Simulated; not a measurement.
# Ir8B4, PBE: a self-consistent calculation at fixed positions

Program: an electronic-structure code (development build), plane waves with its own PAW datasets. The cell is a known structure type with other elements put in, then strained and with its atoms displaced. It was generated, and needn't be a real material.

## Input

Lengths are in Å, energies in eV and positions fractional. Keys for the starting density, mixing and convergence are left out.

```yaml
crystal:
  lattice:
    - [5.632171, 0.03942, -0.234704]
    - [0.028947, 3.960425, -0.002242]
    - [-0.322177, -0.004191, 7.565626]
  atoms:
    - { symbol: Ir, position: [0.160143, 0.233846, 0.567516] }
    - { symbol: Ir, position: [0.300772, 0.745708, 0.068565] }
    - { symbol: Ir, position: [0.66226, 0.235875, 0.967381] }
    - { symbol: Ir, position: [0.842133, 0.757369, 0.43556] }
    - { symbol: Ir, position: [0.064966, 0.2469, 0.200604] }
    - { symbol: Ir, position: [0.504739, 0.715515, 0.673756] }
    - { symbol: Ir, position: [0.567578, 0.247047, 0.318472] }
    - { symbol: Ir, position: [0.962401, 0.740959, 0.781643] }
    - { symbol: B, position: [0.747719, 0.221792, 0.586682] }
    - { symbol: B, position: [0.769686, 0.717817, 0.06138] }
    - { symbol: B, position: [0.259325, 0.283246, 0.883756] }
    - { symbol: B, position: [0.261901, 0.759813, 0.41193] }
kpoints:
  mp_grid: { grid: [3, 5, 3], shift: [0.0, 0.5, 0.5] }
magnetization:
  spin_polarized: false
scf:
  occupations: { method: fermi_dirac }
  lower_state_search: "off"
hamiltonian:
  pseudopotentials: { kind: paw }
  xc: pbe
basis:
  ecutwfc: 420
```

## Result

- Free energy: -96100.6713 eV per cell, -8008.3893 eV per atom (its zero depends on the PAW datasets)
- Energy extrapolated to zero smearing: -96100.4840 eV per cell
- Valence electrons: 148
- k-points at the start of the run: 23
- Spin: not polarised

Electrons near each atom are the smooth valence density's integral over a sphere (radii in Å: Ir 1.40, B 1.15). The spheres may overlap, only waves up to 11 Å⁻¹ are summed, and the values aren't ionic charges.

| Atom | Electrons |
|---|---|
| Ir 1 | 15.98 |
| Ir 2 | 15.87 |
| Ir 3 | 15.99 |
| Ir 4 | 16.10 |
| Ir 5 | 15.83 |
| Ir 6 | 15.82 |
| Ir 7 | 15.89 |
| Ir 8 | 15.84 |
| B 9 | 2.69 |
| B 10 | 2.61 |
| B 11 | 2.49 |
| B 12 | 2.53 |

Long-wave Fourier components of the smooth valence density, as its integral over the cell times exp(-iG·r), in electrons:

| h k l | d, Å | Re | Im |
|---|---|---|---|
| 0 0 1 | 7.546 | -5.01 | -2.20 |
| 1 0 0 | 5.617 | 3.16 | 2.50 |
| 1 0 -1 | 4.699 | -4.03 | -4.10 |
| 1 0 1 | 4.334 | -7.78 | -2.88 |
| 0 1 0 | 3.960 | -0.61 | -0.21 |
| 0 0 2 | 3.773 | 2.63 | -7.15 |
| 0 1 -1 | 3.507 | 21.8 | 0.40 |
| 0 1 1 | 3.506 | -23.3 | -4.81 |
| 1 0 -2 | 3.261 | 21.6 | 1.32 |
| 1 1 0 | 3.259 | 0.87 | 2.96 |
| 1 -1 0 | 3.215 | 3.39 | -1.84 |
| 1 1 -1 | 3.046 | 21.8 | 7.37 |
| 1 0 2 | 3.017 | -28.8 | 0.55 |
| 1 -1 -1 | 3.010 | -26.2 | -7.68 |

This state isn't known to be the ground state.
